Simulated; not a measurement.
# P2ReAgK4, PBE: a self-consistent calculation at fixed positions

Program: an electronic-structure code (development build), plane waves with its own PAW datasets. The cell is a crystal's, with a point defect. It was generated, and needn't be a real material.

## Input

Lengths are in Å, energies in eV and positions fractional. Keys for the starting density, mixing and convergence are left out.

```yaml
crystal:
  lattice:
    - [4.893877, 3.864992, -0.096816]
    - [4.772412, -3.710075, 0.119968]
    - [-0.014071, 0.16804, -5.707261]
  atoms:
    - { symbol: P, position: [0.255461, 0.751866, 0.75891] }
    - { symbol: P, position: [0.733947, 0.259311, 0.266297] }
    - { symbol: Re, position: [0.48438, 0.492024, 0.997033] }
    - { symbol: Ag, position: [0.508293, 0.526055, 0.509155] }
    - { symbol: K, position: [0.692802, 0.960345, 0.767647] }
    - { symbol: K, position: [0.304342, 0.033666, 0.23629] }
    - { symbol: K, position: [0.959144, 0.702776, 0.258602] }
    - { symbol: K, position: [0.01589, 0.297002, 0.718802] }
kpoints:
  mp_grid: { grid: [3, 3, 3], shift: [0.0, 0.5, 0.5] }
magnetization:
  spin_polarized: false
scf:
  occupations: { method: fermi_dirac }
  lower_state_search: "off"
hamiltonian:
  pseudopotentials: { kind: paw }
  xc: pbe
basis:
  ecutwfc: 420
```

## Result

- Free energy: -26119.9935 eV per cell, -3264.9992 eV per atom (its zero depends on the PAW datasets)
- Energy extrapolated to zero smearing: -26119.9233 eV per cell
- Valence electrons: 80
- k-points at the start of the run: 14
- Spin: not polarised

Electrons near each atom are the smooth valence density's integral over a sphere (radii in Å: P 1.39, Re 1.40, Ag 1.40, K 1.40). The spheres may overlap, only waves up to 11 Å⁻¹ are summed, and the values aren't ionic charges.

| Atom | Electrons |
|---|---|
| P 1 | 4.76 |
| P 2 | 4.68 |
| Re 3 | 13.47 |
| Ag 4 | 18.42 |
| K 5 | 7.89 |
| K 6 | 7.89 |
| K 7 | 7.87 |
| K 8 | 7.88 |

Long-wave Fourier components of the smooth valence density, as its integral over the cell times exp(-iG·r), in electrons:

| h k l | d, Å | Re | Im |
|---|---|---|---|
| 1 0 0 | 6.051 | -20.9 | 0.71 |
| 0 1 0 | 5.864 | -19.5 | 2.36 |
| 0 0 1 | 5.700 | -4.57 | 1.06 |
| 1 1 0 | 4.831 | 20.6 | -2.46 |
| 1 0 1 | 4.240 | -1.35 | -3.12 |
| 0 1 -1 | 4.191 | 2.77 | -0.72 |
| 1 0 -1 | 4.064 | 6.05 | -1.26 |
| 0 1 1 | 3.991 | 8.81 | -2.48 |
| 1 -1 0 | 3.781 | 16.2 | 1.66 |
| 1 1 -1 | 3.697 | -5.32 | 3.80 |
| 1 1 1 | 3.674 | -3.48 | 6.98 |
| 1 -1 1 | 3.239 | -25.6 | -1.38 |
| 1 -1 -1 | 3.070 | 16.3 | -1.78 |
| 2 0 0 | 3.025 | 18.6 | 1.39 |

This state isn't known to be the ground state.
